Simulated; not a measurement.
# CeTl3, PBE +U: a self-consistent calculation at fixed positions

Program: an electronic-structure code (development build), plane waves with its own PAW datasets. The cell is a slab in vacuum. It was generated, and needn't be a real material.

## Input

Lengths are in Å, energies in eV and positions fractional. Keys for the starting density, mixing and convergence are left out.

```yaml
crystal:
  lattice:
    - [4.758269, 0.0, 0.0]
    - [0.056169, -4.808759, 0.0]
    - [0.0, 0.0, 20.03025196]
  atoms:
    - { symbol: Ce, position: [0.025253, 0.988686, 0.46265442], spin: 1.0 }
    - { symbol: Tl, position: [0.040139, 0.546984, 0.57564188], spin: 0.0 }
    - { symbol: Tl, position: [0.505062, 0.569849, 0.42435812], spin: 0.0 }
    - { symbol: Tl, position: [0.369756, 0.924882, 0.5638353], spin: 0.0 }
kpoints:
  mp_grid: { grid: [4, 4, 1], shift: [0.5, 0.0, 0.0] }
magnetization:
  spin_polarized: true
scf:
  occupations: { method: gaussian, width: 0.0204 }
hamiltonian:
  pseudopotentials: { kind: paw }
  xc: pbe
  hubbard:
    projectors: all-electron-ortho-atomic
    sites: [{ species: Ce, l: f, u_eff: 5.0 }]
efield:
  axis: 3
  dipole_correction: true
basis:
  ecutwfc: 420
```

## Result

- Free energy: -40903.7289 eV per cell, -10225.9322 eV per atom (its zero depends on the PAW datasets)
- Energy extrapolated to zero smearing: -40903.7286 eV per cell
- Valence electrons: 51
- k-points at the start of the run: 8
- Spin: collinear
- Total spin moment of the cell: about 1.5 μB

Electrons near each atom are the smooth valence density's integral over a sphere (radii in Å: Ce 1.40, Tl 1.40). The spheres may overlap, only waves up to 11 Å⁻¹ are summed, and the values aren't ionic charges. The spin moments are the program's own, from other spheres that don't overlap.

| Atom | Electrons | Spin moment, μB |
|---|---|---|
| Ce 1 | 9.41 | 1.02 |
| Tl 2 | 11.44 | 0.02 |
| Tl 3 | 11.28 | 0.02 |
| Tl 4 | 11.57 | 0.01 |

Eigenvalues of the Hubbard occupation matrices (spin up; spin down):

- Ce 1 4f: 0.00 0.00 0.00 0.01 0.01 0.01 0.99; 0.00 0.00 0.00 0.00 0.01 0.01 0.01

Long-wave Fourier components of the smooth valence density, as the integral over the cell of the density times exp(-iG·r), in electrons:

| h k l | d, Å | Re | Im |
|---|---|---|---|
| 0 0 1 | 20.030 | -45.9 | 2.28 |
| 0 0 2 | 10.015 | 32.3 | -3.84 |
| 0 0 3 | 6.677 | -14.7 | 4.25 |
| 0 0 4 | 5.008 | -1.92 | -3.47 |
| 0 1 0 | 4.809 | -1.80 | 12.1 |
| 1 0 0 | 4.758 | 0.61 | -10.5 |
| 0 1 1 | 4.676 | -0.27 | -9.35 |
| 0 1 -1 | 4.676 | 1.67 | -12.2 |
| 1 0 1 | 4.629 | 2.81 | 14.1 |
| 1 0 -1 | 4.629 | -4.64 | 5.06 |
| 0 1 2 | 4.335 | 3.85 | 4.88 |
| 0 1 -2 | 4.335 | 0.37 | 9.74 |
| 1 0 2 | 4.298 | -4.76 | -14.2 |
| 1 0 -2 | 4.298 | 8.21 | 0.33 |

This state isn't known to be the ground state. An open f shell has many self-consistent states, and a run often ends in a higher one.
